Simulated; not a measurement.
# O4Cu2Ag2Li2PbSiS4, r2SCAN +U: a self-consistent calculation at fixed positions

Program: an electronic-structure code (development build), plane waves with its own PAW datasets. The cell is a stack of two films. It was generated, and needn't be a real material.

## Input

Lengths are in Å, energies in eV and positions fractional. Keys for the starting density, mixing and convergence are left out.

```yaml
crystal:
  lattice:
    - [6.173688, -0.015667, -0.017522]
    - [-1.454615, 5.760745, 0.052015]
    - [-0.022297, 0.064093, 7.68606]
  atoms:
    - { symbol: O, position: [0.98402, 0.576201, 0.076488] }
    - { symbol: O, position: [0.728713, 0.953123, 0.252691] }
    - { symbol: O, position: [0.278681, 0.982385, 0.12059] }
    - { symbol: O, position: [0.482581, 0.53741, 0.253795] }
    - { symbol: Cu, position: [0.132368, 0.771966, 0.244069] }
    - { symbol: Cu, position: [0.625267, 0.811727, 0.098811] }
    - { symbol: Ag, position: [0.631206, 0.275597, 0.259044] }
    - { symbol: Ag, position: [0.102424, 0.241113, 0.086057] }
    - { symbol: Li, position: [0.275835, 0.741367, 0.78197] }
    - { symbol: Li, position: [0.780931, 0.232434, 0.749161] }
    - { symbol: Pb, position: [0.300697, 0.271705, 0.444028] }
    - { symbol: Si, position: [0.80776, 0.761112, 0.472283] }
    - { symbol: S, position: [0.966038, 0.926553, 0.688226] }
    - { symbol: S, position: [0.444891, 0.779267, 0.462439] }
    - { symbol: S, position: [0.465539, 0.388518, 0.839763] }
    - { symbol: S, position: [0.853799, 0.371903, 0.478785] }
kpoints:
  mp_grid: { grid: [3, 3, 3], shift: [0.0, 0.0, 0.5] }
magnetization:
  spin_polarized: false
scf:
  occupations: { method: methfessel_paxton, width: 0.0837 }
  lower_state_search: "off"
hamiltonian:
  pseudopotentials: { kind: paw }
  xc: r2scan
  hubbard:
    projectors: all-electron-ortho-atomic
    sites: [{ species: Cu, l: d, u_eff: 6.14 }]
basis:
  ecutwfc: 500
```

## Result

- Free energy: -47324.9420 eV per cell, -2957.8089 eV per atom (its zero depends on the PAW datasets)
- Energy extrapolated to zero smearing: -47324.9431 eV per cell
- Valence electrons: 148
- k-points at the start of the run: 14
- Spin: not polarised

Electrons near each atom are the smooth valence density's integral over a sphere (radii in Å: O 0.95, Cu 1.40, Ag 1.40, Li 1.40, Pb 1.40, Si 1.40, S 1.32). The spheres may overlap, only waves up to 11 Å⁻¹ are summed, and the values aren't ionic charges.

| Atom | Electrons |
|---|---|
| O 1 | 5.50 |
| O 2 | 5.93 |
| O 3 | 5.69 |
| O 4 | 5.66 |
| Cu 5 | 19.66 |
| Cu 6 | 19.84 |
| Ag 7 | 18.50 |
| Ag 8 | 17.95 |
| Li 9 | 2.44 |
| Li 10 | 2.83 |
| Pb 11 | 12.02 |
| Si 12 | 3.54 |
| S 13 | 5.44 |
| S 14 | 5.32 |
| S 15 | 5.09 |
| S 16 | 5.51 |

Eigenvalues of the Hubbard occupation matrices (for one spin):

- Cu 5 3d: 0.83 0.96 0.99 0.99 0.99
- Cu 6 3d: 0.88 0.97 0.98 0.99 1.00

Long-wave Fourier components of the smooth valence density, as its integral over the cell times exp(-iG·r), in electrons:

| h k l | d, Å | Re | Im |
|---|---|---|---|
| 0 0 1 | 7.685 | 14.9 | -65.5 |
| 1 0 0 | 5.982 | -4.38 | -4.52 |
| 0 1 0 | 5.756 | 4.54 | -2.03 |
| 1 -1 0 | 4.780 | 5.88 | -0.22 |
| 1 0 -1 | 4.724 | 6.70 | -5.00 |
| 1 0 1 | 4.717 | 5.62 | 6.84 |
| 0 1 1 | 4.644 | 10.2 | 4.17 |
| 0 1 -1 | 4.571 | 1.35 | 11.8 |
| 1 -1 -1 | 4.087 | 9.76 | 6.51 |
| 1 -1 1 | 4.032 | -2.37 | 22.7 |
| 0 0 2 | 3.843 | -17.9 | -25.9 |
| 1 1 0 | 3.714 | 0.79 | 1.98 |
| 1 1 1 | 3.357 | -10.1 | -15.7 |
| 1 1 -1 | 3.331 | -19.5 | -11.9 |

This state isn't known to be the ground state.
